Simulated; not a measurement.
# Ge2Cd2Sr, PBE: a self-consistent calculation at fixed positions

Program: an electronic-structure code (development build), plane waves with its own PAW datasets. The cell is a known structure type with other elements put in, at an estimated volume. It was generated, and needn't be a real material.

## Input

Lengths are in Å, energies in eV and positions fractional. Keys for the starting density, mixing and convergence are left out.

```yaml
crystal:
  lattice:
    - [0.0, 4.550824, 0.0]
    - [4.550824, 0.0, 0.0]
    - [2.275412, 2.275412, -5.564496]
  atoms:
    - { symbol: Ge, position: [0.38734, 0.38734, 0.22532] }
    - { symbol: Ge, position: [0.61266, 0.61266, 0.77468] }
    - { symbol: Cd, position: [0.75, 0.25, 0.5] }
    - { symbol: Cd, position: [0.25, 0.75, 0.5] }
    - { symbol: Sr, position: [0.0, 0.0, 0.0] }
kpoints:
  mp_grid: { grid: [4, 4, 3], shift: [0.0, 0.0, 0.0] }
magnetization:
  spin_polarized: false
scf:
  occupations: { method: fermi_dirac }
  lower_state_search: "off"
hamiltonian:
  pseudopotentials: { kind: paw }
  xc: pbe
basis:
  ecutwfc: 420
```

## Result

- Free energy: -28644.5388 eV per cell, -5728.9078 eV per atom (its zero depends on the PAW datasets)
- Energy extrapolated to zero smearing: -28644.5046 eV per cell
- Valence electrons: 78
- k-points at the start of the run: 17
- Spin: not polarised

Electrons near each atom are the smooth valence density's integral over a sphere (radii in Å: Ge 1.40, Cd 1.40, Sr 1.40). The spheres may overlap, only waves up to 11 Å⁻¹ are summed, and the values aren't ionic charges.

| Atom | Electrons |
|---|---|
| Ge 1 | 12.97 |
| Ge 2 | 12.97 |
| Cd 3 | 18.84 |
| Cd 4 | 18.84 |
| Sr 5 | 8.01 |

Long-wave Fourier components of the smooth valence density, as its integral over the cell times exp(-iG·r), in electrons:

| h k l | d, Å | Re | Im |
|---|---|---|---|
| 0 0 1 | 5.564 | -23.7 | 0.00 |
| 0 1 0 | 4.212 | -11.0 | 0.00 |
| 0 1 1 | 4.212 | -11.0 | 0.00 |
| 1 0 0 | 4.212 | -11.0 | 0.00 |
| 1 0 1 | 4.212 | -11.0 | 0.00 |
| 1 1 1 | 3.218 | -3.12 | 0.00 |
| 1 -1 0 | 3.218 | -3.12 | 0.00 |
| 0 1 2 | 2.875 | 14.3 | 0.00 |
| 0 1 -1 | 2.875 | 14.3 | 0.00 |
| 1 0 2 | 2.875 | 14.3 | 0.00 |
| 1 0 -1 | 2.875 | 14.3 | 0.00 |
| 1 1 0 | 2.786 | 32.6 | 0.00 |
| 1 1 2 | 2.786 | 32.6 | 0.00 |
| 1 -1 1 | 2.786 | 32.5 | 0.00 |

This state isn't known to be the ground state.
